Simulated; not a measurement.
# Er2S4Rb2, PBE: a self-consistent calculation at fixed positions

Program: an electronic-structure code (development build), plane waves with its own PAW datasets. The cell is strained, with displaced atoms. It was generated, and needn't be a real material.

## Input

Lengths are in Å, energies in eV and positions fractional. Keys for the starting density, mixing and convergence are left out.

```yaml
crystal:
  lattice:
    - [6.042084, 3.562421, 0.027478]
    - [-1.897485, 3.360562, 0.0582]
    - [1.985028, 1.297607, 8.094398]
  atoms:
    - { symbol: Er, position: [0.01909, 0.604393, 0.483398], spin: 3.0 }
    - { symbol: Er, position: [0.499309, 0.091745, 0.516094], spin: -3.0 }
    - { symbol: S, position: [0.27732, 0.506133, 0.708295] }
    - { symbol: S, position: [0.744802, 0.937177, 0.685857] }
    - { symbol: S, position: [0.243078, 0.046068, 0.27223] }
    - { symbol: S, position: [0.740943, 0.544846, 0.303964] }
    - { symbol: Rb, position: [0.009323, 0.064474, 0.021978] }
    - { symbol: Rb, position: [0.513722, 0.443371, 0.989896] }
kpoints:
  mp_grid: { grid: [3, 5, 3], shift: [0.0, 0.5, 0.0] }
magnetization:
  spin_polarized: true
scf:
  occupations: { method: fermi_dirac }
hamiltonian:
  pseudopotentials: { kind: paw }
  xc: pbe
basis:
  ecutwfc: 420
```

## Result

- Free energy: -34329.9781 eV per cell, -4291.2473 eV per atom (its zero depends on the PAW datasets)
- Energy extrapolated to zero smearing: -34329.9240 eV per cell
- Valence electrons: 86
- k-points at the start of the run: 23
- Spin: collinear
- Total spin moment of the cell: about -0.1 μB

Electrons near each atom are the smooth valence density's integral over a sphere (radii in Å: Er 1.40, S 1.32, Rb 1.40). The spheres may overlap, only waves up to 11 Å⁻¹ are summed, and the values aren't ionic charges. The spin moments are the program's own, from other spheres that don't overlap.

| Atom | Electrons | Spin moment, μB |
|---|---|---|
| Er 1 | 19.84 | 2.76 |
| Er 2 | 19.89 | -2.78 |
| S 3 | 5.38 | -0.02 |
| S 4 | 5.40 | 0.01 |
| S 5 | 5.36 | 0.01 |
| S 6 | 5.33 | -0.02 |
| Rb 7 | 7.49 | 0.00 |
| Rb 8 | 7.49 | 0.00 |

Long-wave Fourier components of the smooth valence density, as its integral over the cell times exp(-iG·r), in electrons:

| h k l | d, Å | Re | Im |
|---|---|---|---|
| 0 0 1 | 8.082 | -31.1 | -0.94 |
| 1 0 0 | 6.724 | -1.28 | -2.15 |
| 1 0 1 | 6.089 | 0.06 | -5.45 |
| 1 0 -1 | 4.570 | 0.78 | 6.55 |
| 0 0 2 | 4.041 | 30.7 | -1.99 |
| 1 0 2 | 4.002 | 0.14 | 4.50 |
| 0 1 0 | 3.857 | 0.37 | -1.39 |
| 0 1 1 | 3.521 | -0.25 | -4.29 |
| 2 0 1 | 3.474 | -19.3 | 2.06 |
| 0 1 -1 | 3.443 | -0.91 | -6.54 |
| 2 0 0 | 3.362 | 27.2 | -4.69 |
| 1 1 0 | 3.360 | -17.2 | 18.1 |
| 1 -1 0 | 3.332 | -13.5 | -16.6 |
| 1 1 1 | 3.304 | 21.4 | -19.9 |

This state isn't known to be the ground state. An open f shell has many self-consistent states, and a run often ends in a higher one.
